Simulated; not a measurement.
# F6SiAu, r2SCAN: a self-consistent calculation at fixed positions

Program: an electronic-structure code (development build), plane waves with its own PAW datasets. The cell is a known structure type with other elements put in, then strained and with its atoms displaced. It was generated, and needn't be a real material.

## Input

Lengths are in Å, energies in eV and positions fractional. Keys for the starting density, mixing and convergence are left out.

```yaml
crystal:
  lattice:
    - [5.095117, 0.118822, 0.009446]
    - [-2.444655, 4.234539, -0.003134]
    - [-0.059843, -2.860929, 4.663341]
  atoms:
    - { symbol: F, position: [0.247943, 0.839252, 0.80092] }
    - { symbol: F, position: [0.953134, 0.193533, 0.782305] }
    - { symbol: F, position: [0.637375, 0.561465, 0.802816] }
    - { symbol: F, position: [0.8058, 0.151967, 0.240108] }
    - { symbol: F, position: [0.073764, 0.786884, 0.215772] }
    - { symbol: F, position: [0.341308, 0.459092, 0.253887] }
    - { symbol: Si, position: [0.022613, 0.02172, 0.005204] }
    - { symbol: Au, position: [0.552194, 0.046464, 0.486018] }
kpoints:
  mp_grid: { grid: [4, 5, 4], shift: [0.5, 0.5, 0.0] }
magnetization:
  spin_polarized: false
scf:
  occupations: { method: methfessel_paxton, width: 0.0119 }
  lower_state_search: "off"
hamiltonian:
  pseudopotentials: { kind: paw }
  xc: r2scan
basis:
  ecutwfc: 500
```

## Result

- Free energy: -18659.5618 eV per cell, -2332.4452 eV per atom (its zero depends on the PAW datasets)
- Energy extrapolated to zero smearing: -18659.5617 eV per cell
- Valence electrons: 65
- k-points at the start of the run: 40
- Spin: not polarised

Electrons near each atom are the smooth valence density's integral over a sphere (radii in Å: F 0.96, Si 1.40, Au 1.40). The spheres may overlap, only waves up to 11 Å⁻¹ are summed, and the values aren't ionic charges.

| Atom | Electrons |
|---|---|
| F 1 | 6.69 |
| F 2 | 6.72 |
| F 3 | 6.73 |
| F 4 | 6.82 |
| F 5 | 6.68 |
| F 6 | 6.79 |
| Si 7 | 4.72 |
| Au 8 | 17.73 |

Long-wave Fourier components of the smooth valence density, as its integral over the cell times exp(-iG·r), in electrons:

| h k l | d, Å | Re | Im |
|---|---|---|---|
| 0 0 1 | 4.664 | -6.18 | -2.01 |
| 1 0 0 | 4.264 | -5.77 | 2.52 |
| 0 1 -1 | 4.101 | -9.21 | 6.53 |
| 1 -1 0 | 4.098 | -12.4 | 3.64 |
| 1 0 -1 | 3.762 | 17.3 | -3.73 |
| 1 -1 1 | 3.662 | 17.2 | -0.19 |
| 0 1 0 | 3.659 | 12.8 | -2.85 |
| 1 0 1 | 2.760 | 10.1 | -4.58 |
| 0 1 -2 | 2.710 | 11.1 | -2.81 |
| 1 -1 -1 | 2.708 | 8.02 | -3.55 |
| 1 1 -1 | 2.546 | -9.04 | -7.98 |
| 2 -1 0 | 2.545 | -2.39 | 0.22 |
| 1 -2 1 | 2.445 | -2.13 | 5.26 |
| 1 0 -2 | 2.369 | -12.4 | 7.68 |

This state isn't known to be the ground state.
